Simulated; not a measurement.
# LaO2Ni, r2SCAN: a self-consistent calculation at fixed positions

Program: an electronic-structure code (development build), plane waves with its own PAW datasets. The cell is a known structure type with other elements put in, at an estimated volume. It was generated, and needn't be a real material.

## Input

Lengths are in Å, energies in eV and positions fractional. Keys for the starting density, mixing and convergence are left out.

```yaml
crystal:
  lattice:
    - [4.0289761, 0.0, 0.0]
    - [0.0, 4.0289761, 0.0]
    - [0.0, 0.0, 3.37152388]
  atoms:
    - { symbol: La, position: [0.5, 0.5, 0.5] }
    - { symbol: O, position: [0.5, 0.0, 0.0] }
    - { symbol: O, position: [0.0, 0.5, 0.0] }
    - { symbol: Ni, position: [0.0, 0.0, 0.0] }
kpoints:
  mp_grid: { grid: [5, 5, 5], shift: [0.0, 0.0, 0.5] }
magnetization:
  spin_polarized: false
scf:
  occupations: { method: fermi_dirac }
  lower_state_search: "off"
hamiltonian:
  pseudopotentials: { kind: paw }
  xc: r2scan
basis:
  ecutwfc: 500
```

## Result

- Free energy: -13251.3589 eV per cell, -3312.8397 eV per atom (its zero depends on the PAW datasets)
- Energy extrapolated to zero smearing: -13251.3393 eV per cell
- Valence electrons: 41
- k-points at the start of the run: 18
- Spin: not polarised

Electrons near each atom are the smooth valence density's integral over a sphere (radii in Å: La 1.40, O 0.95, Ni 1.38). The spheres may overlap, only waves up to 11 Å⁻¹ are summed, and the values aren't ionic charges.

| Atom | Electrons |
|---|---|
| La 1 | 8.15 |
| O 2 | 5.70 |
| O 3 | 5.70 |
| Ni 4 | 17.84 |

Long-wave Fourier components of the smooth valence density, as its integral over the cell times exp(-iG·r), in electrons:

| h k l | d, Å | Re | Im |
|---|---|---|---|
| 0 1 0 | 4.029 | 9.29 | 0.00 |
| 1 0 0 | 4.029 | 9.29 | 0.00 |
| 0 0 1 | 3.372 | 19.1 | 0.00 |
| 1 1 0 | 2.849 | 8.23 | 0.00 |
| 1 -1 0 | 2.849 | 8.23 | 0.00 |
| 0 1 1 | 2.586 | 15.5 | 0.00 |
| 0 1 -1 | 2.586 | 15.5 | 0.00 |
| 1 0 1 | 2.586 | 15.5 | 0.00 |
| 1 0 -1 | 2.586 | 15.5 | 0.00 |
| 1 1 1 | 2.176 | 2.56 | 0.00 |
| 1 1 -1 | 2.176 | 2.56 | 0.00 |
| 1 -1 1 | 2.176 | 2.56 | 0.00 |
| 1 -1 -1 | 2.176 | 2.56 | 0.00 |
| 0 2 0 | 2.014 | 18.3 | 0.00 |

This state isn't known to be the ground state.
